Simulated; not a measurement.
# Ag2Al6Rb2, a composed functional: a self-consistent calculation at fixed positions

Program: an electronic-structure code (development build), plane waves with its own PAW datasets. The cell is a slab in vacuum. It was generated, and needn't be a real material.

## Input

Lengths are in Å, energies in eV and positions fractional. Keys for the starting density, mixing and convergence are left out.

```yaml
crystal:
  lattice:
    - [6.435764, 0.0, 0.0]
    - [0.565646, -6.415575, 0.0]
    - [0.0, 0.0, 12.138895]
  atoms:
    - { symbol: Ag, position: [0.381204, 0.109138, 0.092765] }
    - { symbol: Ag, position: [0.887149, 0.607291, 0.088498] }
    - { symbol: Al, position: [0.12869, 0.354574, 0.085796] }
    - { symbol: Al, position: [0.644796, 0.865372, 0.083989] }
    - { symbol: Rb, position: [0.359737, 0.599756, 0.283164] }
    - { symbol: Rb, position: [0.879598, 0.100617, 0.284247] }
    - { symbol: Al, position: [0.618469, 0.341588, 0.087968] }
    - { symbol: Al, position: [0.867768, 0.6043, 0.26653] }
    - { symbol: Al, position: [0.161165, 0.854994, 0.09008] }
    - { symbol: Al, position: [0.376091, 0.097778, 0.294727] }
kpoints:
  mp_grid: { grid: [3, 3, 1], shift: [0.5, 0.5, 0.0] }
magnetization:
  spin_polarized: false
scf:
  occupations: { method: gaussian, width: 0.1114 }
  lower_state_search: "off"
hamiltonian:
  pseudopotentials: { kind: paw }
  xc:
    exchange: { pbe: { weight: 1.0, kappa: 1.278, mu: 0.1673 } }
    correlation: pbesol
basis:
  ecutwfc: 420
```

## Result

- Free energy: -24804.8266 eV per cell, -2480.4827 eV per atom (its zero depends on the PAW datasets)
- Energy extrapolated to zero smearing: -24804.7927 eV per cell
- Valence electrons: 74
- k-points at the start of the run: 5
- Spin: not polarised

Electrons near each atom are the smooth valence density's integral over a sphere (radii in Å: Ag 1.40, Al 1.40, Rb 1.40). The spheres may overlap, only waves up to 11 Å⁻¹ are summed, and the values aren't ionic charges.

| Atom | Electrons |
|---|---|
| Ag 1 | 18.87 |
| Ag 2 | 18.80 |
| Al 3 | 2.61 |
| Al 4 | 2.50 |
| Rb 5 | 7.56 |
| Rb 6 | 7.56 |
| Al 7 | 2.14 |
| Al 8 | 2.23 |
| Al 9 | 2.14 |
| Al 10 | 1.90 |

Long-wave Fourier components of the smooth valence density, as its integral over the cell times exp(-iG·r), in electrons:

| h k l | d, Å | Re | Im |
|---|---|---|---|
| 0 0 1 | 12.139 | 35.9 | -47.3 |
| 0 1 0 | 6.416 | 0.17 | -0.32 |
| 1 0 0 | 6.411 | 0.72 | -1.25 |
| 0 0 2 | 6.069 | 1.11 | -30.6 |
| 0 1 1 | 5.672 | -0.70 | -0.23 |
| 0 1 -1 | 5.672 | -0.06 | 0.37 |
| 1 0 1 | 5.669 | -0.72 | -0.53 |
| 1 0 -1 | 5.669 | 1.48 | 0.33 |
| 1 1 0 | 4.748 | -22.8 | 0.45 |
| 1 1 1 | 4.422 | -27.0 | 6.48 |
| 1 1 -1 | 4.422 | -29.1 | -9.42 |
| 0 1 2 | 4.409 | -0.53 | 0.29 |
| 0 1 -2 | 4.409 | -0.20 | 0.08 |
| 1 0 2 | 4.407 | -0.32 | 0.59 |

This state isn't known to be the ground state.
